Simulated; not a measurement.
# V2Y2O8, LDA: a self-consistent calculation at fixed positions

Program: an electronic-structure code (development build), plane waves with its own PAW datasets. The cell is a known structure type with other elements put in, at an estimated volume. It was generated, and needn't be a real material.

## Input

Lengths are in Å, energies in eV and positions fractional. Keys for the starting density, mixing and convergence are left out.

```yaml
crystal:
  lattice:
    - [-3.48586281, 3.48586281, 3.15245007]
    - [3.48586281, -3.48586281, 3.15245007]
    - [3.48586281, 3.48586281, -3.15245007]
  atoms:
    - { symbol: V, position: [0.625, 0.375, 0.25], spin: 2.0 }
    - { symbol: V, position: [0.375, 0.625, 0.75], spin: 2.0 }
    - { symbol: "Y", position: [0.125, 0.875, 0.25] }
    - { symbol: "Y", position: [0.875, 0.125, 0.75] }
    - { symbol: O, position: [0.8038, 0.7467, 0.4429] }
    - { symbol: O, position: [0.7467, 0.8038, 0.9429] }
    - { symbol: O, position: [0.8038, 0.3609, 0.0571] }
    - { symbol: O, position: [0.3609, 0.8038, 0.5571] }
    - { symbol: O, position: [0.1962, 0.6391, 0.9429] }
    - { symbol: O, position: [0.2533, 0.1962, 0.0571] }
    - { symbol: O, position: [0.1962, 0.2533, 0.5571] }
    - { symbol: O, position: [0.6391, 0.1962, 0.4429] }
kpoints:
  mp_grid: { grid: [4, 4, 4], shift: [0.5, 0.5, 0.5] }
magnetization:
  spin_polarized: true
scf:
  occupations: { method: fermi_dirac, width: 0.0191 }
hamiltonian:
  pseudopotentials: { kind: paw }
  xc: lda
basis:
  ecutwfc: 420
```

## Result

- Free energy: -17670.3225 eV per cell, -1472.5269 eV per atom (its zero depends on the PAW datasets)
- Energy extrapolated to zero smearing: -17670.3225 eV per cell
- Valence electrons: 96
- k-points at the start of the run: 11
- Spin: collinear, with every site's spin moment under 0.01 μB

Electrons near each atom are the smooth valence density's integral over a sphere (radii in Å: V 1.40, Y 1.40, O 0.95). The spheres may overlap, only waves up to 11 Å⁻¹ are summed, and the values aren't ionic charges.

| Atom | Electrons |
|---|---|
| V 1 | 14.28 |
| V 2 | 14.28 |
| Y 3 | 9.14 |
| Y 4 | 9.14 |
| O 5 | 5.70 |
| O 6 | 5.70 |
| O 7 | 5.70 |
| O 8 | 5.70 |
| O 9 | 5.70 |
| O 10 | 5.70 |
| O 11 | 5.70 |
| O 12 | 5.70 |

Long-wave Fourier components of the smooth valence density, as its integral over the cell times exp(-iG·r), in electrons:

| h k l | d, Å | Re | Im |
|---|---|---|---|
| 0 1 0 | 4.676 | -3.76 | 0.00 |
| 0 1 -1 | 4.676 | 3.76 | 0.00 |
| 1 0 0 | 4.676 | -3.76 | 0.00 |
| 1 0 -1 | 4.676 | -3.76 | 0.00 |
| 1 -1 1 | 3.486 | -34.9 | 0.00 |
| 1 -1 -1 | 3.486 | 34.9 | 0.00 |
| 0 1 1 | 2.795 | -14.0 | 0.00 |
| 0 1 -2 | 2.795 | 14.0 | 0.00 |
| 1 0 1 | 2.795 | 14.0 | 0.00 |
| 1 0 -2 | 2.795 | 14.0 | 0.00 |
| 1 -2 0 | 2.795 | 14.0 | 0.00 |
| 1 -2 1 | 2.795 | 14.0 | 0.00 |
| 2 -1 0 | 2.795 | 14.0 | 0.00 |
| 2 -1 -1 | 2.795 | -14.0 | 0.00 |

This state isn't known to be the ground state.
